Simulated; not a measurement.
# Si2Zr2Li2, PBE: a self-consistent calculation at fixed positions

Program: an electronic-structure code (development build), plane waves with its own PAW datasets. The cell is a known structure type with other elements put in, at an estimated volume. It was generated, and needn't be a real material.

## Input

Lengths are in Å, energies in eV and positions fractional. Keys for the starting density, mixing and convergence are left out.

```yaml
crystal:
  lattice:
    - [3.270694, 0.0, 0.0]
    - [0.0, 3.270694, 0.0]
    - [0.0, 0.0, 8.415039]
  atoms:
    - { symbol: Si, position: [0.0, 0.0, 0.0] }
    - { symbol: Si, position: [0.5, 0.5, 0.0] }
    - { symbol: Zr, position: [0.0, 0.5, 0.225] }
    - { symbol: Zr, position: [0.5, 0.0, 0.775] }
    - { symbol: Li, position: [0.0, 0.5, 0.636] }
    - { symbol: Li, position: [0.5, 0.0, 0.364] }
kpoints:
  mp_grid: { grid: [6, 6, 2], shift: [0.0, 0.0, 0.5] }
magnetization:
  spin_polarized: false
scf:
  occupations: { method: fermi_dirac }
  lower_state_search: "off"
hamiltonian:
  pseudopotentials: { kind: paw }
  xc: pbe
basis:
  ecutwfc: 420
```

## Result

- Free energy: -10044.9597 eV per cell, -1674.1600 eV per atom (its zero depends on the PAW datasets)
- Energy extrapolated to zero smearing: -10044.8753 eV per cell
- Valence electrons: 38
- k-points at the start of the run: 10
- Spin: not polarised

Electrons near each atom are the smooth valence density's integral over a sphere (radii in Å: Si 1.40, Zr 1.40, Li 1.40). The spheres may overlap, only waves up to 11 Å⁻¹ are summed, and the values aren't ionic charges.

| Atom | Electrons |
|---|---|
| Si 1 | 4.47 |
| Si 2 | 4.47 |
| Zr 3 | 10.58 |
| Zr 4 | 10.58 |
| Li 5 | 3.03 |
| Li 6 | 3.03 |

Long-wave Fourier components of the smooth valence density, as its integral over the cell times exp(-iG·r), in electrons:

| h k l | d, Å | Re | Im |
|---|---|---|---|
| 0 0 1 | 8.415 | 6.72 | 0.00 |
| 0 0 2 | 4.207 | -11.8 | 0.00 |
| 0 1 1 | 3.049 | 0.00 | 9.18 |
| 0 1 -1 | 3.049 | 0.00 | -9.18 |
| 1 0 1 | 3.049 | 0.00 | -9.18 |
| 1 0 -1 | 3.049 | 0.00 | 9.18 |
| 0 0 3 | 2.805 | -0.63 | 0.00 |
| 0 1 2 | 2.582 | 0.00 | 6.55 |
| 0 1 -2 | 2.582 | 0.00 | -6.55 |
| 1 0 2 | 2.582 | 0.00 | -6.55 |
| 1 0 -2 | 2.582 | 0.00 | 6.55 |
| 1 1 0 | 2.313 | -10.6 | 0.00 |
| 1 -1 0 | 2.313 | -10.6 | 0.00 |
| 1 1 1 | 2.230 | 1.33 | 0.00 |

This state isn't known to be the ground state.
